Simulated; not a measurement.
# GeAg2S4Ba, PBEsol with spin-orbit coupling: a self-consistent calculation at fixed positions

Program: an electronic-structure code (development build), plane waves with its own PAW datasets. The cell matches entry 7209358 of the Crystallography Open Database, at 1.000 times its volume per atom.

## Input

Lengths are in Å, energies in eV and positions fractional. Keys for the starting density, mixing and convergence are left out.

```yaml
crystal:
  lattice:
    - [-3.41461, 3.41461, 4.009216]
    - [3.41461, -3.41461, 4.009216]
    - [3.41461, 3.41461, -4.009216]
  atoms:
    - { symbol: Ge, position: [0.5, 0.5, 0.0] }
    - { symbol: Ag, position: [0.75, 0.25, 0.5] }
    - { symbol: Ag, position: [0.25, 0.75, 0.5] }
    - { symbol: S, position: [0.5323, 0.5323, 0.3766] }
    - { symbol: S, position: [0.4677, 0.8443, 0.0] }
    - { symbol: S, position: [0.1557, 0.1557, 0.6234] }
    - { symbol: S, position: [0.8443, 0.4677, 0.0] }
    - { symbol: Ba, position: [0.0, 0.0, 0.0] }
kpoints:
  mp_grid: { grid: [4, 4, 4], shift: [0.5, 0.5, 0.5] }
magnetization:
  noncollinear: true
  spin_orbit: true
scf:
  occupations: { method: fermi_dirac }
hamiltonian:
  pseudopotentials: { kind: paw_fr }
  xc: pbesol
basis:
  ecutwfc: 420
```

## Result

- Free energy: -28715.8868 eV per cell, -3589.4859 eV per atom (its zero depends on the PAW datasets)
- Energy extrapolated to zero smearing: -28715.8865 eV per cell
- Valence electrons: 86
- k-points at the start of the run: 64 (the crystal's symmetry wasn't imposed)
- Spin: spinor wavefunctions, with every site's spin moment under 0.01 μB

Electrons near each atom are the smooth valence density's integral over a sphere (radii in Å: Ge 1.40, Ag 1.40, S 1.32, Ba 1.40). The spheres may overlap, only waves up to 11 Å⁻¹ are summed, and the values aren't ionic charges.

| Atom | Electrons |
|---|---|
| Ge 1 | 13.43 |
| Ag 2 | 17.97 |
| Ag 3 | 17.97 |
| S 4 | 5.38 |
| S 5 | 5.38 |
| S 6 | 5.38 |
| S 7 | 5.38 |
| Ba 8 | 7.35 |

Long-wave Fourier components of the smooth valence density, as its integral over the cell times exp(-iG·r), in electrons:

| h k l | d, Å | Re | Im |
|---|---|---|---|
| 0 1 0 | 5.199 | -9.24 | 0.00 |
| 0 1 -1 | 5.199 | -9.24 | 0.00 |
| 1 0 0 | 5.199 | -9.24 | 0.00 |
| 1 0 -1 | 5.199 | -9.24 | 0.00 |
| 1 -1 0 | 4.829 | -11.6 | 0.00 |
| 0 0 1 | 4.829 | -11.6 | 0.00 |
| 1 1 -1 | 4.009 | -19.4 | 0.00 |
| 1 -1 1 | 3.415 | 32.8 | 0.00 |
| 1 -1 -1 | 3.415 | 32.8 | 0.00 |
| 0 2 -1 | 3.085 | 38.4 | 8.73 |
| 1 1 0 | 3.085 | 38.4 | -8.73 |
| 1 1 -2 | 3.085 | 38.4 | -8.73 |
| 2 0 -1 | 3.085 | 38.4 | 8.73 |
| 0 1 1 | 2.854 | -4.75 | 5.26 |

This state isn't known to be the ground state.
